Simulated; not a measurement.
# Al2S8P2, r2SCAN: a self-consistent calculation at fixed positions

Program: an electronic-structure code (development build), plane waves with its own PAW datasets. The cell is disordered. It was generated, and needn't be a real material. It carries a charge of -2 e.

## Input

Lengths are in Å, energies in eV and positions fractional. Keys for the starting density, mixing and convergence are left out.

```yaml
crystal:
  lattice:
    - [6.921205, 0.018595, -0.280162]
    - [1.294088, 6.8176, -0.470279]
    - [-0.448819, 0.164483, 6.4123]
  atoms:
    - { symbol: Al, position: [0.559369, 0.905025, 0.356034] }
    - { symbol: S, position: [0.958818, 0.899588, 0.586596] }
    - { symbol: S, position: [0.786777, 0.245283, 0.818008] }
    - { symbol: S, position: [0.458518, 0.188735, 0.022294] }
    - { symbol: S, position: [0.833477, 0.190543, 0.267062] }
    - { symbol: Al, position: [0.210203, 0.385716, 0.336612] }
    - { symbol: S, position: [0.641534, 0.837037, 0.816805] }
    - { symbol: S, position: [0.925177, 0.716743, 0.168129] }
    - { symbol: S, position: [0.278579, 0.084501, 0.642988] }
    - { symbol: S, position: [0.574791, 0.547318, 0.088137] }
    - { symbol: P, position: [0.136852, 0.98056, 0.016479] }
    - { symbol: P, position: [0.831649, 0.53464, 0.537283] }
kpoints:
  mp_grid: { grid: [3, 3, 3], shift: [0.5, 0.0, 0.5] }
magnetization:
  spin_polarized: false
scf:
  occupations: { method: fermi_dirac }
  lower_state_search: "off"
hamiltonian:
  pseudopotentials: { kind: paw }
  xc: r2scan
total_charge: -2
basis:
  ecutwfc: 500
```

## Result

- Free energy: -9825.4730 eV per cell, -818.7894 eV per atom (its zero depends on the PAW datasets)
- Energy extrapolated to zero smearing: -9825.3189 eV per cell
- Valence electrons: 66
- k-points at the start of the run: 14
- Spin: not polarised

Electrons near each atom are the smooth valence density's integral over a sphere (radii in Å: Al 1.40, S 1.32, P 1.39). The spheres may overlap, only waves up to 11 Å⁻¹ are summed, and the values aren't ionic charges.

| Atom | Electrons |
|---|---|
| Al 1 | 1.56 |
| S 2 | 4.99 |
| S 3 | 4.98 |
| S 4 | 5.05 |
| S 5 | 5.03 |
| Al 6 | 1.57 |
| S 7 | 5.01 |
| S 8 | 5.06 |
| S 9 | 5.08 |
| S 10 | 5.00 |
| P 11 | 3.86 |
| P 12 | 3.93 |

Long-wave Fourier components of the smooth valence density, as the integral over the cell of the density times exp(-iG·r), in electrons:

| h k l | d, Å | Re | Im |
|---|---|---|---|
| 0 1 0 | 6.823 | 9.32 | -2.13 |
| 1 0 0 | 6.764 | 2.84 | 12.2 |
| 0 0 1 | 6.387 | 5.69 | 0.28 |
| 1 1 0 | 5.326 | -0.67 | -2.59 |
| 1 0 -1 | 4.899 | -8.92 | 3.19 |
| 0 1 -1 | 4.747 | -1.28 | -8.61 |
| 0 1 1 | 4.583 | -0.35 | 5.10 |
| 1 0 1 | 4.425 | -7.40 | -0.87 |
| 1 -1 0 | 4.410 | 5.26 | -9.15 |
| 1 1 -1 | 4.325 | -0.56 | 3.78 |
| 1 1 1 | 3.890 | 6.07 | -1.59 |
| 1 -1 -1 | 3.705 | 1.01 | -1.48 |
| 1 -1 1 | 3.557 | 0.54 | -1.42 |
| 0 2 0 | 3.411 | -2.60 | -3.70 |

This state isn't known to be the ground state.
